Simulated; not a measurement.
# ReNiO6Y2, r2SCAN: a self-consistent calculation at fixed positions

Program: an electronic-structure code (development build), plane waves with its own PAW datasets. The cell is a known structure type with other elements put in, at an estimated volume. It was generated, and needn't be a real material.

## Input

Lengths are in Å, energies in eV and positions fractional. Keys for the starting density, mixing and convergence are left out.

```yaml
crystal:
  lattice:
    - [0.0, 5.472072, 0.0]
    - [5.472072, 0.0, 0.0]
    - [2.736036, 2.736036, -3.906741]
  atoms:
    - { symbol: Re, position: [0.5, 0.5, 0.0] }
    - { symbol: Ni, position: [0.0, 0.0, 0.0] }
    - { symbol: O, position: [0.2277, 0.2861, 0.0] }
    - { symbol: O, position: [0.2861, 0.7723, 0.0] }
    - { symbol: O, position: [0.7723, 0.7139, 0.0] }
    - { symbol: O, position: [0.7139, 0.2277, 0.0] }
    - { symbol: O, position: [0.2571, 0.2571, 0.4858] }
    - { symbol: O, position: [0.7429, 0.7429, 0.5142] }
    - { symbol: "Y", position: [0.75, 0.25, 0.5] }
    - { symbol: "Y", position: [0.25, 0.75, 0.5] }
kpoints:
  mp_grid: { grid: [4, 4, 5], shift: [0.0, 0.0, 0.5] }
magnetization:
  spin_polarized: false
scf:
  occupations: { method: fermi_dirac, width: 0.1326 }
  lower_state_search: "off"
hamiltonian:
  pseudopotentials: { kind: paw }
  xc: r2scan
basis:
  ecutwfc: 500
```

## Result

- Free energy: -27862.3317 eV per cell, -2786.2332 eV per atom (its zero depends on the PAW datasets)
- Energy extrapolated to zero smearing: -27862.0458 eV per cell
- Valence electrons: 91
- k-points at the start of the run: 42
- Spin: not polarised

Electrons near each atom are the smooth valence density's integral over a sphere (radii in Å: Re 1.40, Ni 1.38, O 0.95, Y 1.40). The spheres may overlap, only waves up to 11 Å⁻¹ are summed, and the values aren't ionic charges.

| Atom | Electrons |
|---|---|
| Re 1 | 15.21 |
| Ni 2 | 18.19 |
| O 3 | 5.80 |
| O 4 | 5.80 |
| O 5 | 5.80 |
| O 6 | 5.80 |
| O 7 | 5.80 |
| O 8 | 5.80 |
| Y 9 | 8.58 |
| Y 10 | 8.58 |

Long-wave Fourier components of the smooth valence density, as its integral over the cell times exp(-iG·r), in electrons:

| h k l | d, Å | Re | Im |
|---|---|---|---|
| 0 1 0 | 4.482 | 3.22 | 0.00 |
| 0 1 1 | 4.482 | 3.22 | 0.00 |
| 1 0 0 | 4.482 | 3.22 | 0.00 |
| 1 0 1 | 4.482 | 3.22 | 0.00 |
| 0 0 1 | 3.907 | 22.2 | 0.00 |
| 1 1 1 | 3.869 | 21.5 | 0.00 |
| 1 -1 0 | 3.869 | 21.5 | 0.00 |
| 1 1 0 | 2.749 | 20.7 | 0.00 |
| 1 1 2 | 2.749 | 20.7 | 0.00 |
| 1 -1 1 | 2.749 | 20.7 | 0.00 |
| 1 -1 -1 | 2.749 | 20.7 | 0.00 |
| 0 2 1 | 2.736 | 22.4 | 0.00 |
| 2 0 1 | 2.736 | 22.4 | 0.00 |
| 0 1 2 | 2.352 | 6.21 | 0.00 |

This state isn't known to be the ground state.
